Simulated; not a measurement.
# FeF6Rb2Na, a composed functional: a self-consistent calculation at fixed positions

Program: an electronic-structure code (development build), plane waves with its own PAW datasets. The cell is strained, with displaced atoms. It was generated, and needn't be a real material.

## Input

Lengths are in Å, energies in eV and positions fractional. Keys for the starting density, mixing and convergence are left out.

```yaml
crystal:
  lattice:
    - [0.082305, 4.266136, 4.168855]
    - [4.30262, -0.032278, 4.283438]
    - [4.120382, 4.198482, 0.149959]
  atoms:
    - { symbol: Fe, position: [0.975141, 0.007739, 0.037714] }
    - { symbol: F, position: [0.789762, 0.197802, 0.238314] }
    - { symbol: F, position: [0.231327, 0.79339, 0.19538] }
    - { symbol: F, position: [0.259022, 0.77122, 0.785602] }
    - { symbol: F, position: [0.776395, 0.209393, 0.725068] }
    - { symbol: F, position: [0.232219, 0.219721, 0.766817] }
    - { symbol: F, position: [0.827651, 0.736564, 0.217349] }
    - { symbol: Rb, position: [0.31789, 0.227484, 0.228551] }
    - { symbol: Rb, position: [0.756708, 0.718271, 0.755861] }
    - { symbol: Na, position: [0.492307, 0.515022, 0.513701] }
kpoints:
  mp_grid: { grid: [4, 4, 4], shift: [0.0, 0.5, 0.0] }
magnetization:
  spin_polarized: false
scf:
  occupations: { method: gaussian, width: 0.0896 }
  lower_state_search: "off"
hamiltonian:
  pseudopotentials: { kind: paw }
  xc: { exchange: r2scan, correlation: pbesol }
basis:
  ecutwfc: 500
```

## Result

- Free energy: -17425.8498 eV per cell, -1742.5850 eV per atom (its zero depends on the PAW datasets)
- Energy extrapolated to zero smearing: -17425.8147 eV per cell
- Valence electrons: 85
- k-points at the start of the run: 32
- Spin: not polarised

Electrons near each atom are the smooth valence density's integral over a sphere (radii in Å: Fe 1.40, F 0.96, Rb 1.40, Na 1.40). The spheres may overlap, only waves up to 11 Å⁻¹ are summed, and the values aren't ionic charges.

| Atom | Electrons |
|---|---|
| Fe 1 | 17.41 |
| F 2 | 6.87 |
| F 3 | 6.80 |
| F 4 | 6.75 |
| F 5 | 6.73 |
| F 6 | 6.75 |
| F 7 | 6.78 |
| Rb 8 | 7.49 |
| Rb 9 | 7.48 |
| Na 10 | 8.41 |

Long-wave Fourier components of the smooth valence density, as its integral over the cell times exp(-iG·r), in electrons:

| h k l | d, Å | Re | Im |
|---|---|---|---|
| 0 1 0 | 4.964 | 12.6 | 0.37 |
| 1 1 1 | 4.915 | 13.3 | -1.17 |
| 1 0 0 | 4.782 | 10.1 | 1.25 |
| 0 0 1 | 4.681 | 11.5 | -1.94 |
| 1 0 1 | 4.247 | 21.5 | -6.54 |
| 0 1 1 | 4.163 | 21.1 | -2.44 |
| 1 1 0 | 4.145 | 22.1 | 1.26 |
| 1 2 1 | 3.035 | 16.0 | -1.13 |
| 1 -1 0 | 3.010 | 15.0 | -0.70 |
| 2 1 1 | 2.981 | 15.4 | -5.56 |
| 0 1 -1 | 2.952 | 15.7 | 6.62 |
| 1 1 2 | 2.938 | 16.3 | -7.55 |
| 1 0 -1 | 2.848 | 14.3 | 3.17 |
| 1 -1 1 | 2.577 | -0.37 | -1.97 |

This state isn't known to be the ground state.
